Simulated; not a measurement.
# H3Ta, r2SCAN: a self-consistent calculation at fixed positions

Program: an electronic-structure code (development build), plane waves with its own PAW datasets. The cell is a known structure type with other elements put in, at an estimated volume. It was generated, and needn't be a real material.

## Input

Lengths are in Å, energies in eV and positions fractional. Keys for the starting density, mixing and convergence are left out.

```yaml
crystal:
  lattice:
    - [3.322201, 0.0, 0.0]
    - [0.0, 3.322201, 0.0]
    - [0.0, 0.0, 3.322201]
  atoms:
    - { symbol: H, position: [0.0, 0.5, 0.5] }
    - { symbol: H, position: [0.5, 0.0, 0.5] }
    - { symbol: H, position: [0.5, 0.5, 0.0] }
    - { symbol: Ta, position: [0.0, 0.0, 0.0] }
kpoints:
  mp_grid: { grid: [5, 5, 5], shift: [0.5, 0.5, 0.5] }
magnetization:
  spin_polarized: false
scf:
  occupations: { method: fermi_dirac }
  lower_state_search: "off"
hamiltonian:
  pseudopotentials: { kind: paw }
  xc: r2scan
basis:
  ecutwfc: 500
```

## Result

- Free energy: -9990.3005 eV per cell, -2497.5751 eV per atom (its zero depends on the PAW datasets)
- Energy extrapolated to zero smearing: -9990.2671 eV per cell
- Valence electrons: 16
- k-points at the start of the run: 10
- Spin: not polarised

Electrons near each atom are the smooth valence density's integral over a sphere (radii in Å: H 0.66, Ta 1.40). The spheres may overlap, only waves up to 11 Å⁻¹ are summed, and the values aren't ionic charges.

| Atom | Electrons |
|---|---|
| H 1 | 0.59 |
| H 2 | 0.59 |
| H 3 | 0.59 |
| Ta 4 | 10.74 |

Long-wave Fourier components of the smooth valence density, as its integral over the cell times exp(-iG·r), in electrons:

| h k l | d, Å | Re | Im |
|---|---|---|---|
| 0 0 1 | 3.322 | 6.47 | 0.00 |
| 0 1 0 | 3.322 | 6.47 | 0.00 |
| 1 0 0 | 3.322 | 6.47 | 0.00 |
| 0 1 1 | 2.349 | 4.06 | 0.00 |
| 0 1 -1 | 2.349 | 4.06 | 0.00 |
| 1 0 1 | 2.349 | 4.06 | 0.00 |
| 1 0 -1 | 2.349 | 4.06 | 0.00 |
| 1 1 0 | 2.349 | 4.06 | 0.00 |
| 1 -1 0 | 2.349 | 4.06 | 0.00 |
| 1 1 1 | 1.918 | 4.23 | 0.00 |
| 1 1 -1 | 1.918 | 4.23 | 0.00 |
| 1 -1 1 | 1.918 | 4.23 | 0.00 |
| 1 -1 -1 | 1.918 | 4.23 | 0.00 |
| 0 0 2 | 1.661 | 3.28 | 0.00 |

This state isn't known to be the ground state.
